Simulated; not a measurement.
# KIr4O8Os, a composed functional: a self-consistent calculation at fixed positions

Program: an electronic-structure code (development build), plane waves with its own PAW datasets. The cell is a crystal's, with a point defect. It was generated, and needn't be a real material.

## Input

Lengths are in Å, energies in eV and positions fractional. Keys for the starting density, mixing and convergence are left out.

```yaml
crystal:
  lattice:
    - [-0.024646, 0.053342, 3.116728]
    - [5.16691, -5.1651, 1.433949]
    - [5.141415, 5.114958, -1.512586]
  atoms:
    - { symbol: K, position: [0.495248, 0.004834, 0.991712] }
    - { symbol: Ir, position: [0.148067, 0.202747, 0.49887] }
    - { symbol: Ir, position: [0.341983, 0.485384, 0.184251] }
    - { symbol: Ir, position: [0.805792, 0.818173, 0.476046] }
    - { symbol: Ir, position: [0.666413, 0.52034, 0.815203] }
    - { symbol: O, position: [0.548907, 0.296718, 0.39661] }
    - { symbol: O, position: [0.825637, 0.618054, 0.294492] }
    - { symbol: O, position: [0.448434, 0.699863, 0.60329] }
    - { symbol: O, position: [0.159613, 0.382183, 0.701212] }
    - { symbol: O, position: [0.804837, 0.048574, 0.655391] }
    - { symbol: O, position: [0.808186, 0.354309, 0.050047] }
    - { symbol: O, position: [0.213799, 0.953, 0.351515] }
    - { symbol: O, position: [0.163993, 0.654834, 0.939276] }
    - { symbol: Os, position: [0.142981, 0.539147, 0.495469] }
kpoints:
  mp_grid: { grid: [6, 3, 3], shift: [0.0, 0.5, 0.5] }
magnetization:
  spin_polarized: false
scf:
  occupations: { method: fermi_dirac, width: 0.0191 }
  lower_state_search: "off"
hamiltonian:
  pseudopotentials: { kind: paw }
  xc: { exchange: r2scan, correlation: pbe }
basis:
  ecutwfc: 500
```

## Result

- Free energy: -65254.4659 eV per cell, -4661.0333 eV per atom (its zero depends on the PAW datasets)
- Energy extrapolated to zero smearing: -65254.4601 eV per cell
- Valence electrons: 141
- k-points at the start of the run: 28
- Spin: not polarised

Electrons near each atom are the smooth valence density's integral over a sphere (radii in Å: K 1.40, Ir 1.40, O 0.95, Os 1.40). The spheres may overlap, only waves up to 11 Å⁻¹ are summed, and the values aren't ionic charges.

| Atom | Electrons |
|---|---|
| K 1 | 7.81 |
| Ir 2 | 16.80 |
| Ir 3 | 16.48 |
| Ir 4 | 16.97 |
| Ir 5 | 16.48 |
| O 6 | 6.01 |
| O 7 | 6.20 |
| O 8 | 6.10 |
| O 9 | 5.93 |
| O 10 | 5.63 |
| O 11 | 5.71 |
| O 12 | 5.73 |
| O 13 | 5.71 |
| Os 14 | 17.34 |

Long-wave Fourier components of the smooth valence density, as its integral over the cell times exp(-iG·r), in electrons:

| h k l | d, Å | Re | Im |
|---|---|---|---|
| 0 1 0 | 7.330 | -33.2 | 3.16 |
| 0 0 1 | 7.262 | -32.8 | -1.87 |
| 0 1 -1 | 5.164 | -7.77 | -2.08 |
| 0 1 1 | 5.154 | -8.85 | -2.37 |
| 0 2 0 | 3.665 | 18.6 | -4.07 |
| 0 0 2 | 3.631 | 21.9 | 5.18 |
| 0 2 -1 | 3.275 | 12.2 | 1.37 |
| 0 2 1 | 3.269 | 26.3 | 3.18 |
| 0 1 -2 | 3.256 | 22.0 | -0.69 |
| 0 1 2 | 3.251 | 8.23 | 2.60 |
| 1 0 0 | 3.010 | 2.03 | -5.37 |
| 1 0 -1 | 2.995 | -6.77 | 5.88 |
| 1 1 0 | 2.969 | -7.19 | 6.46 |
| 1 1 -1 | 2.955 | 3.69 | -7.27 |

This state isn't known to be the ground state.
